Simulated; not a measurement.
# Tl3YB4O8, r2SCAN: a self-consistent calculation at fixed positions

Program: an electronic-structure code (development build), plane waves with its own PAW datasets. The cell is a stack of two films. It was generated, and needn't be a real material.

## Input

Lengths are in Å, energies in eV and positions fractional. Keys for the starting density, mixing and convergence are left out.

```yaml
crystal:
  lattice:
    - [4.613356, 0.035467, 0.106371]
    - [0.037831, 4.692034, 0.075104]
    - [0.228823, 0.151467, 9.519249]
  atoms:
    - { symbol: Tl, position: [0.265142, 0.229773, 0.362689] }
    - { symbol: Tl, position: [0.262447, 0.721941, 0.130625] }
    - { symbol: Tl, position: [0.733877, 0.766435, 0.355888] }
    - { symbol: "Y", position: [0.734213, 0.22376, 0.118157] }
    - { symbol: B, position: [0.496176, 0.519717, 0.908658] }
    - { symbol: B, position: [0.983468, 0.725752, 0.665629] }
    - { symbol: B, position: [0.487661, 0.978856, 0.887085] }
    - { symbol: B, position: [0.001038, 0.243968, 0.662239] }
    - { symbol: O, position: [0.698066, 0.267549, 0.565522] }
    - { symbol: O, position: [0.219974, 0.495911, 0.570642] }
    - { symbol: O, position: [0.289956, 0.722612, 0.788861] }
    - { symbol: O, position: [0.771442, 0.53075, 0.771784] }
    - { symbol: O, position: [0.165919, 0.017849, 0.584236] }
    - { symbol: O, position: [0.708943, 0.727891, 0.550253] }
    - { symbol: O, position: [0.793239, 0.022142, 0.745377] }
    - { symbol: O, position: [0.2828, 0.264837, 0.795872] }
kpoints:
  mp_grid: { grid: [4, 4, 2], shift: [0.5, 0.0, 0.0] }
magnetization:
  spin_polarized: false
scf:
  occupations: { method: fermi_dirac }
  lower_state_search: "off"
hamiltonian:
  pseudopotentials: { kind: paw }
  xc: r2scan
basis:
  ecutwfc: 500
```

## Result

- Free energy: -43389.2445 eV per cell, -2711.8278 eV per atom (its zero depends on the PAW datasets)
- Energy extrapolated to zero smearing: -43389.1021 eV per cell
- Valence electrons: 110
- k-points at the start of the run: 16
- Spin: not polarised

Electrons near each atom are the smooth valence density's integral over a sphere (radii in Å: Tl 1.40, Y 1.40, B 1.15, O 0.95). The spheres may overlap, only waves up to 11 Å⁻¹ are summed, and the values aren't ionic charges.

| Atom | Electrons |
|---|---|
| Tl 1 | 11.30 |
| Tl 2 | 11.42 |
| Tl 3 | 11.70 |
| Y 4 | 8.81 |
| B 5 | 2.56 |
| B 6 | 3.12 |
| B 7 | 2.40 |
| B 8 | 3.70 |
| O 9 | 5.37 |
| O 10 | 5.59 |
| O 11 | 5.55 |
| O 12 | 5.64 |
| O 13 | 5.77 |
| O 14 | 5.66 |
| O 15 | 5.63 |
| O 16 | 5.50 |

Long-wave Fourier components of the smooth valence density, as its integral over the cell times exp(-iG·r), in electrons:

| h k l | d, Å | Re | Im |
|---|---|---|---|
| 0 0 1 | 9.508 | -15.7 | 6.37 |
| 0 0 2 | 4.754 | -10.3 | -7.42 |
| 0 1 0 | 4.690 | -1.12 | 2.06 |
| 1 0 0 | 4.609 | -3.41 | -1.86 |
| 0 1 1 | 4.259 | 0.99 | -0.45 |
| 1 0 1 | 4.226 | -6.66 | -0.06 |
| 0 1 -1 | 4.155 | -3.83 | 4.65 |
| 1 0 -1 | 4.074 | -4.40 | -7.33 |
| 0 1 2 | 3.392 | -0.60 | -1.16 |
| 1 0 2 | 3.389 | -1.42 | -6.13 |
| 1 1 0 | 3.312 | -0.71 | 1.97 |
| 0 1 -2 | 3.288 | -1.76 | -2.17 |
| 1 -1 0 | 3.264 | 5.51 | 3.09 |
| 1 0 -2 | 3.235 | -2.85 | 7.36 |

This state isn't known to be the ground state.
